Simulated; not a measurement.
# F6AgCr, PBE with spin-orbit coupling: a self-consistent calculation at fixed positions

Program: an electronic-structure code (development build), plane waves with its own PAW datasets. The cell is a known structure type with other elements put in, at an estimated volume. It was generated, and needn't be a real material.

## Input

Lengths are in Å, energies in eV and positions fractional. Keys for the starting density, mixing and convergence are left out.

```yaml
crystal:
  lattice:
    - [4.927992, 0.0, 0.0]
    - [-2.394915, 4.359928, 0.0]
    - [0.06516, -2.600122, 4.656082]
  atoms:
    - { symbol: F, position: [0.2508, 0.8537, 0.7367] }
    - { symbol: F, position: [0.7492, 0.1463, 0.2633] }
    - { symbol: F, position: [0.5758, 0.4399, 0.7232] }
    - { symbol: F, position: [0.4242, 0.5601, 0.2768] }
    - { symbol: F, position: [0.8644, 0.1243, 0.7376] }
    - { symbol: F, position: [0.1356, 0.8757, 0.2624] }
    - { symbol: Ag, position: [0.0, 0.0, 0.0] }
    - { symbol: Cr, position: [0.5, 0.0, 0.5], spin: 3, spin_axis: [0.01222, -0.48753, 0.87302] }
kpoints:
  mp_grid: { grid: [4, 5, 4], shift: [0.0, 0.0, 0.0] }
magnetization:
  noncollinear: true
  spin_orbit: true
scf:
  occupations: { method: fermi_dirac }
hamiltonian:
  pseudopotentials: { kind: paw_fr }
  xc: pbe
basis:
  ecutwfc: 420
```

## Result

- Free energy: -15819.4583 eV per cell, -1977.4323 eV per atom (its zero depends on the PAW datasets)
- Energy extrapolated to zero smearing: -15819.3862 eV per cell
- Valence electrons: 75
- k-points at the start of the run: 42
- Spin: spinor wavefunctions
- Total spin moment of the cell: about (0.7, -0.7, 0.6) μB

Electrons near each atom are the smooth valence density's integral over a sphere (radii in Å: F 0.96, Ag 1.40, Cr 1.40). The spheres may overlap, only waves up to 11 Å⁻¹ are summed, and the values aren't ionic charges. The spin moments are the program's own, under a smooth weight round each atom that overlaps its neighbours', so an atom can show some of a neighbour's spin and they needn't add up to the total.

| Atom | Electrons | Spin moment (x, y, z), μB |
|---|---|---|
| F 1 | 6.73 | 0.02, -0.03, 0.03 |
| F 2 | 6.73 | 0.02, -0.03, 0.03 |
| F 3 | 6.70 | 0.07, -0.07, 0.06 |
| F 4 | 6.70 | 0.07, -0.07, 0.06 |
| F 5 | 6.73 | 0.02, -0.02, 0.02 |
| F 6 | 6.73 | 0.02, -0.02, 0.02 |
| Ag 7 | 18.34 | -0.31, 0.28, -0.22 |
| Cr 8 | 14.81 | 1.08, -1.05, 0.90 |

Long-wave Fourier components of the smooth valence density, as its integral over the cell times exp(-iG·r), in electrons:

| h k l | d, Å | Re | Im |
|---|---|---|---|
| 0 0 1 | 4.656 | 0.13 | 0.00 |
| 1 0 0 | 4.184 | 1.20 | 0.00 |
| 1 -1 0 | 4.090 | 1.63 | 0.00 |
| 0 1 -1 | 4.078 | 1.36 | 0.00 |
| 0 1 0 | 3.807 | 29.2 | 0.00 |
| 1 -1 1 | 3.617 | 27.7 | 0.00 |
| 1 0 -1 | 3.587 | 27.5 | 0.00 |
| 1 0 1 | 2.787 | 19.4 | 0.00 |
| 1 -1 -1 | 2.717 | 16.1 | 0.00 |
| 0 1 -2 | 2.640 | 16.5 | 0.00 |
| 1 1 -1 | 2.515 | 9.73 | 0.00 |
| 1 -2 1 | 2.484 | 2.68 | 0.00 |
| 2 -1 0 | 2.463 | 3.05 | 0.00 |
| 0 1 1 | 2.424 | 5.72 | 0.00 |

This state isn't known to be the ground state.
